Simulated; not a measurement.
# O6CaBa2HSi2SrPd2, a composed functional: a self-consistent calculation at fixed positions

Program: an electronic-structure code (development build), plane waves with its own PAW datasets. The cell is a stack of two films. It was generated, and needn't be a real material.

## Input

Lengths are in Å, energies in eV and positions fractional. Keys for the starting density, mixing and convergence are left out.

```yaml
crystal:
  lattice:
    - [5.833577, -0.004649, 0.112922]
    - [-0.004766, 5.9245, 0.017757]
    - [0.143341, 0.021987, 7.580547]
  atoms:
    - { symbol: O, position: [0.186119, 0.808999, 0.415618] }
    - { symbol: O, position: [0.11302, 0.319168, 0.418045] }
    - { symbol: O, position: [0.634229, 0.376742, 0.400203] }
    - { symbol: O, position: [0.710456, 0.871314, 0.414024] }
    - { symbol: Ca, position: [0.416552, 0.103723, 0.417675] }
    - { symbol: Ba, position: [0.402005, 0.609751, 0.152096] }
    - { symbol: Ba, position: [0.936902, 0.086162, 0.161877] }
    - { symbol: H, position: [0.930082, 0.626131, 0.439512] }
    - { symbol: O, position: [0.898015, 0.602585, 0.170169] }
    - { symbol: O, position: [0.394713, 0.095978, 0.120988] }
    - { symbol: Si, position: [0.847479, 0.214113, 0.678438] }
    - { symbol: Si, position: [0.476888, 0.206057, 0.863387] }
    - { symbol: Sr, position: [0.676562, 0.704289, 0.756116] }
    - { symbol: Pd, position: [0.185375, 0.469044, 0.768795] }
    - { symbol: Pd, position: [0.157333, 0.953795, 0.749479] }
kpoints:
  mp_grid: { grid: [3, 3, 3], shift: [0.0, 0.5, 0.0] }
magnetization:
  spin_polarized: false
scf:
  occupations: { method: gaussian, width: 0.141 }
  lower_state_search: "off"
hamiltonian:
  pseudopotentials: { kind: paw }
  xc: { exchange: r2scan, correlation: pbe }
basis:
  ecutwfc: 500
```

## Result

- Free energy: -35975.9764 eV per cell, -2398.3984 eV per atom (its zero depends on the PAW datasets)
- Energy extrapolated to zero smearing: -35975.9212 eV per cell
- Valence electrons: 121
- k-points at the start of the run: 14
- Spin: not polarised

Electrons near each atom are the smooth valence density's integral over a sphere (radii in Å: O 0.95, Ca 1.40, Ba 1.40, H 0.66, Si 1.40, Sr 1.40, Pd 1.40). The spheres may overlap, only waves up to 11 Å⁻¹ are summed, and the values aren't ionic charges.

| Atom | Electrons |
|---|---|
| O 1 | 5.47 |
| O 2 | 5.48 |
| O 3 | 5.48 |
| O 4 | 5.49 |
| Ca 5 | 9.01 |
| Ba 6 | 7.36 |
| Ba 7 | 7.38 |
| H 8 | 0.32 |
| O 9 | 5.39 |
| O 10 | 5.60 |
| Si 11 | 2.99 |
| Si 12 | 3.29 |
| Sr 13 | 8.02 |
| Pd 14 | 17.20 |
| Pd 15 | 17.23 |

Long-wave Fourier components of the smooth valence density, as its integral over the cell times exp(-iG·r), in electrons:

| h k l | d, Å | Re | Im |
|---|---|---|---|
| 0 0 1 | 7.576 | -9.52 | 7.24 |
| 0 1 0 | 5.924 | 5.09 | 0.31 |
| 1 0 0 | 5.830 | 6.30 | -23.6 |
| 1 0 1 | 4.708 | 18.8 | 10.1 |
| 0 1 1 | 4.681 | -10.1 | -1.02 |
| 0 1 -1 | 4.654 | 0.02 | 5.77 |
| 1 0 -1 | 4.537 | -15.8 | -12.8 |
| 1 -1 0 | 4.159 | 4.65 | -6.13 |
| 1 1 0 | 4.152 | -6.98 | -0.72 |
| 0 0 2 | 3.788 | -27.3 | 10.2 |
| 1 1 1 | 3.690 | 3.00 | 2.47 |
| 1 -1 1 | 3.682 | -2.29 | 9.61 |
| 1 -1 -1 | 3.611 | 7.68 | -2.01 |
| 1 1 -1 | 3.594 | 1.92 | -1.65 |

This state isn't known to be the ground state.
